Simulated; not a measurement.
# Au2GeBi, PBE: a self-consistent calculation at fixed positions

Program: an electronic-structure code (development build), plane waves with its own PAW datasets. The cell is a known structure type with other elements put in, then strained and with its atoms displaced. It was generated, and needn't be a real material.

## Input

Lengths are in Å, energies in eV and positions fractional. Keys for the starting density, mixing and convergence are left out.

```yaml
crystal:
  lattice:
    - [-0.066271, 3.341989, 3.535696]
    - [3.500348, 0.104353, 3.365072]
    - [3.665804, 3.336821, -0.061103]
  atoms:
    - { symbol: Au, position: [0.23785, 0.253243, 0.249406] }
    - { symbol: Au, position: [0.721329, 0.768696, 0.751225] }
    - { symbol: Ge, position: [0.000606, 0.002696, 0.005946] }
    - { symbol: Bi, position: [0.500899, 0.503274, 0.494309] }
kpoints:
  mp_grid: { grid: [5, 5, 5], shift: [0.5, 0.5, 0.5] }
magnetization:
  spin_polarized: false
scf:
  occupations: { method: fermi_dirac }
  lower_state_search: "off"
hamiltonian:
  pseudopotentials: { kind: paw }
  xc: pbe
basis:
  ecutwfc: 420
```

## Result

- Free energy: -42989.5865 eV per cell, -10747.3966 eV per atom (its zero depends on the PAW datasets)
- Energy extrapolated to zero smearing: -42989.5600 eV per cell
- Valence electrons: 67
- k-points at the start of the run: 63
- Spin: not polarised

Electrons near each atom are the smooth valence density's integral over a sphere (radii in Å: Au 1.40, Ge 1.40, Bi 1.40). The spheres may overlap, only waves up to 11 Å⁻¹ are summed, and the values aren't ionic charges.

| Atom | Electrons |
|---|---|
| Au 1 | 17.82 |
| Au 2 | 17.82 |
| Ge 3 | 12.64 |
| Bi 4 | 12.81 |

Long-wave Fourier components of the smooth valence density, as its integral over the cell times exp(-iG·r), in electrons:

| h k l | d, Å | Re | Im |
|---|---|---|---|
| 1 0 0 | 4.074 | -0.60 | -0.18 |
| 0 0 1 | 4.061 | 1.06 | -0.78 |
| 1 1 1 | 3.986 | 0.86 | -0.73 |
| 0 1 0 | 3.822 | 2.41 | -0.08 |
| 0 1 1 | 3.609 | -6.96 | 1.48 |
| 1 1 0 | 3.474 | -6.82 | -2.01 |
| 1 0 1 | 3.285 | -6.33 | -3.34 |
| 1 0 -1 | 2.590 | 35.4 | 2.66 |
| 1 1 2 | 2.467 | 33.7 | 0.53 |
| 2 1 1 | 2.428 | 32.8 | 2.97 |
| 1 2 1 | 2.424 | 33.0 | -0.91 |
| 1 -1 0 | 2.393 | 32.1 | 3.80 |
| 0 1 -1 | 2.348 | 31.8 | -1.36 |
| 0 1 2 | 2.201 | 1.63 | -0.91 |

This state isn't known to be the ground state.
